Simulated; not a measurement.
# YbP2Co2, r2SCAN0: a self-consistent calculation at fixed positions

Program: an electronic-structure code (development build), plane waves with its own PAW datasets. The cell is a known structure type with other elements put in, at an estimated volume. It was generated, and needn't be a real material.

## Input

Lengths are in Å, energies in eV and positions fractional. Keys for the starting density, mixing and convergence are left out.

```yaml
crystal:
  lattice:
    - [0.0, 3.840915, 0.0]
    - [3.840915, 0.0, 0.0]
    - [1.920458, 1.920458, -4.671762]
  atoms:
    - { symbol: Yb, position: [0.0, 0.0, 0.0] }
    - { symbol: P, position: [0.375, 0.375, 0.25] }
    - { symbol: P, position: [0.625, 0.625, 0.75] }
    - { symbol: Co, position: [0.75, 0.25, 0.5] }
    - { symbol: Co, position: [0.25, 0.75, 0.5] }
kpoints:
  mp_grid: { grid: [3, 3, 2], shift: [0, 0, 0] }
magnetization:
  spin_polarized: false
scf:
  occupations: { method: fermi_dirac }
hamiltonian:
  pseudopotentials: { kind: paw }
  xc: r2scan0
basis:
  ecutwfc: 500
```

## Result

The hybrid ran on the mesh above. Its free energy and density were then corrected to a 5×5×4 mesh, by adding the change that an r2SCAN run showed between the two meshes.

- Free energy: -25578.4784 eV per cell, -5115.6957 eV per atom (its zero depends on the PAW datasets)
- Valence electrons: 68
- k-points at the start of the run: 8
- Spin: not polarised

Electrons near each atom are the smooth valence density's integral over a sphere (radii in Å: Yb 1.40, P 1.39, Co 1.39). The spheres may overlap, only waves up to 11 Å⁻¹ are summed, and the values aren't ionic charges.

| Atom | Electrons |
|---|---|
| Yb 1 | 22.30 |
| P 2 | 5.09 |
| P 3 | 5.09 |
| Co 4 | 17.38 |
| Co 5 | 17.38 |

Long-wave Fourier components of the smooth valence density, as its integral over the cell times exp(-iG·r), in electrons:

| h k l | d, Å | Re | Im |
|---|---|---|---|
| 0 0 1 | 4.672 | -9.69 | 0.00 |
| 0 1 0 | 3.553 | 14.7 | 0.00 |
| 0 1 1 | 3.553 | 14.7 | 0.00 |
| 1 0 0 | 3.553 | 14.7 | 0.00 |
| 1 0 1 | 3.553 | 14.7 | 0.00 |
| 1 -1 0 | 2.716 | -5.82 | 0.00 |
| 1 1 1 | 2.716 | -5.83 | 0.00 |
| 0 1 2 | 2.419 | 15.6 | 0.00 |
| 1 0 2 | 2.419 | 15.6 | 0.00 |
| 0 1 -1 | 2.419 | 15.6 | 0.00 |
| 1 0 -1 | 2.419 | 15.6 | 0.00 |
| 1 1 0 | 2.348 | 35.8 | 0.00 |
| 1 1 2 | 2.348 | 35.8 | 0.00 |
| 1 -1 1 | 2.348 | 35.8 | 0.00 |

This state isn't known to be the ground state.
